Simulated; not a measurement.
# Au7Sn2Cu4, PBE: a self-consistent calculation at fixed positions

Program: an electronic-structure code (development build), plane waves with its own PAW datasets. The cell is a known structure type with other elements put in, at an estimated volume. It was generated, and needn't be a real material.

## Input

Lengths are in Å, energies in eV and positions fractional. Keys for the starting density, mixing and convergence are left out.

```yaml
crystal:
  lattice:
    - [5.922067, 0.0, 0.0]
    - [-2.961033, 5.128662, 0.0]
    - [-2.961033, 1.709551, 8.431703]
  atoms:
    - { symbol: Au, position: [0.78747, 0.21253, 0.77031] }
    - { symbol: Au, position: [0.78747, 0.80463, 0.77031] }
    - { symbol: Au, position: [0.19537, 0.21253, 0.77031] }
    - { symbol: Au, position: [0.21253, 0.78747, 0.22969] }
    - { symbol: Au, position: [0.80463, 0.78747, 0.22969] }
    - { symbol: Au, position: [0.21253, 0.19537, 0.22969] }
    - { symbol: Au, position: [0.0, 0.0, 0.0] }
    - { symbol: Sn, position: [0.45008, 0.54992, 0.35024] }
    - { symbol: Sn, position: [0.54992, 0.45008, 0.64976] }
    - { symbol: Cu, position: [0.18684, 0.81316, 0.56052] }
    - { symbol: Cu, position: [0.81316, 0.18684, 0.43948] }
    - { symbol: Cu, position: [0.31482, 0.68518, 0.94446] }
    - { symbol: Cu, position: [0.68518, 0.31482, 0.05554] }
kpoints:
  mp_grid: { grid: [4, 4, 2], shift: [0.5, 0.5, 0.5] }
magnetization:
  spin_polarized: false
scf:
  occupations: { method: fermi_dirac }
  lower_state_search: "off"
hamiltonian:
  pseudopotentials: { kind: paw }
  xc: pbe
basis:
  ecutwfc: 420
```

## Result

- Free energy: -130573.9500 eV per cell, -10044.1500 eV per atom (its zero depends on the PAW datasets)
- Energy extrapolated to zero smearing: -130573.8668 eV per cell
- Valence electrons: 237
- k-points at the start of the run: 10
- Spin: not polarised

Electrons near each atom are the smooth valence density's integral over a sphere (radii in Å: Au 1.40, Sn 1.40, Cu 1.40). The spheres may overlap, only waves up to 11 Å⁻¹ are summed, and the values aren't ionic charges.

| Atom | Electrons |
|---|---|
| Au 1 | 18.52 |
| Au 2 | 18.52 |
| Au 3 | 18.52 |
| Au 4 | 18.52 |
| Au 5 | 18.52 |
| Au 6 | 18.52 |
| Au 7 | 18.84 |
| Sn 8 | 13.28 |
| Sn 9 | 13.28 |
| Cu 10 | 17.91 |
| Cu 11 | 17.91 |
| Cu 12 | 17.92 |
| Cu 13 | 17.92 |

Long-wave Fourier components of the smooth valence density, as its integral over the cell times exp(-iG·r), in electrons:

| h k l | d, Å | Re | Im |
|---|---|---|---|
| 0 0 1 | 8.432 | 16.5 | 0.00 |
| 1 0 0 | 5.026 | 19.4 | 0.00 |
| 0 1 0 | 5.026 | 19.4 | 0.00 |
| 1 -1 -1 | 5.026 | 19.5 | 0.00 |
| 1 0 -1 | 4.753 | 20.3 | 0.00 |
| 1 -1 0 | 4.753 | 20.3 | 0.00 |
| 0 1 1 | 4.753 | 20.3 | 0.00 |
| 0 0 2 | 4.216 | -28.0 | 0.00 |
| 0 1 -1 | 3.983 | -7.43 | 0.00 |
| 1 0 1 | 3.983 | -7.43 | 0.00 |
| 1 -1 -2 | 3.983 | -7.46 | 0.00 |
| 1 0 -2 | 3.602 | 0.03 | 0.00 |
| 0 1 2 | 3.602 | 0.03 | 0.00 |
| 1 -1 1 | 3.602 | 0.03 | 0.00 |

This state isn't known to be the ground state.
